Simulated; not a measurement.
# Cd2Sr2NiF6Pt, a composed functional: a self-consistent calculation at fixed positions

Program: an electronic-structure code (development build), plane waves with its own PAW datasets. The cell is a stack of two films. It was generated, and needn't be a real material.

## Input

Lengths are in Å, energies in eV and positions fractional. Keys for the starting density, mixing and convergence are left out.

```yaml
crystal:
  lattice:
    - [4.757168, -0.03389, 0.032378]
    - [-0.032299, 4.469201, 0.033259]
    - [0.07971, 0.085908, 11.945099]
  atoms:
    - { symbol: Cd, position: [0.741767, 0.83614, 0.208447] }
    - { symbol: Cd, position: [0.744765, 0.830206, 0.485066] }
    - { symbol: Sr, position: [0.246552, 0.328113, 0.07065] }
    - { symbol: Sr, position: [0.223159, 0.328362, 0.341029] }
    - { symbol: Ni, position: [0.167534, 0.769045, 0.718312] }
    - { symbol: F, position: [0.367991, 0.431581, 0.667592] }
    - { symbol: F, position: [0.621881, 0.391195, 0.896835] }
    - { symbol: F, position: [0.487265, 0.94195, 0.762862] }
    - { symbol: F, position: [0.971749, 0.062104, 0.762524] }
    - { symbol: F, position: [0.146109, 0.626688, 0.913001] }
    - { symbol: F, position: [0.87723, 0.559456, 0.66831] }
    - { symbol: Pt, position: [0.676596, 0.251346, 0.714198] }
kpoints:
  mp_grid: { grid: [4, 4, 2], shift: [0.0, 0.5, 0.0] }
magnetization:
  spin_polarized: false
scf:
  occupations: { method: fermi_dirac }
  lower_state_search: "off"
hamiltonian:
  pseudopotentials: { kind: paw }
  xc: { exchange: { pbe: 0.61, b88: 0.39 }, correlation: pbe }
basis:
  ecutwfc: 420
```

## Result

- Free energy: -46850.3467 eV per cell, -3904.1956 eV per atom (its zero depends on the PAW datasets)
- Energy extrapolated to zero smearing: -46850.2836 eV per cell
- Valence electrons: 138
- k-points at the start of the run: 16
- Spin: not polarised

Electrons near each atom are the smooth valence density's integral over a sphere (radii in Å: Cd 1.40, Sr 1.40, Ni 1.38, F 0.96, Pt 1.40). The spheres may overlap, only waves up to 11 Å⁻¹ are summed, and the values aren't ionic charges.

| Atom | Electrons |
|---|---|
| Cd 1 | 18.68 |
| Cd 2 | 18.60 |
| Sr 3 | 7.99 |
| Sr 4 | 7.97 |
| Ni 5 | 18.98 |
| F 6 | 6.88 |
| F 7 | 6.63 |
| F 8 | 6.96 |
| F 9 | 6.98 |
| F 10 | 6.65 |
| F 11 | 6.97 |
| Pt 12 | 19.04 |

Long-wave Fourier components of the smooth valence density, as its integral over the cell times exp(-iG·r), in electrons:

| h k l | d, Å | Re | Im |
|---|---|---|---|
| 0 0 1 | 11.943 | -12.4 | 35.3 |
| 0 0 2 | 5.972 | -40.3 | -14.2 |
| 1 0 0 | 4.756 | 0.74 | 18.9 |
| 0 1 0 | 4.468 | 2.62 | 18.5 |
| 1 0 1 | 4.440 | 9.08 | -14.5 |
| 1 0 -1 | 4.398 | -10.6 | -16.0 |
| 0 1 1 | 4.206 | -1.92 | -18.5 |
| 0 1 -1 | 4.165 | -14.7 | -4.53 |
| 0 0 3 | 3.981 | 4.43 | -22.0 |
| 1 0 2 | 3.745 | 3.87 | 0.13 |
| 1 0 -2 | 3.696 | -6.53 | 1.12 |
| 0 1 2 | 3.603 | -5.97 | -1.12 |
| 0 1 -2 | 3.553 | -14.2 | 0.54 |
| 1 -1 0 | 3.281 | 7.88 | 3.84 |

This state isn't known to be the ground state.
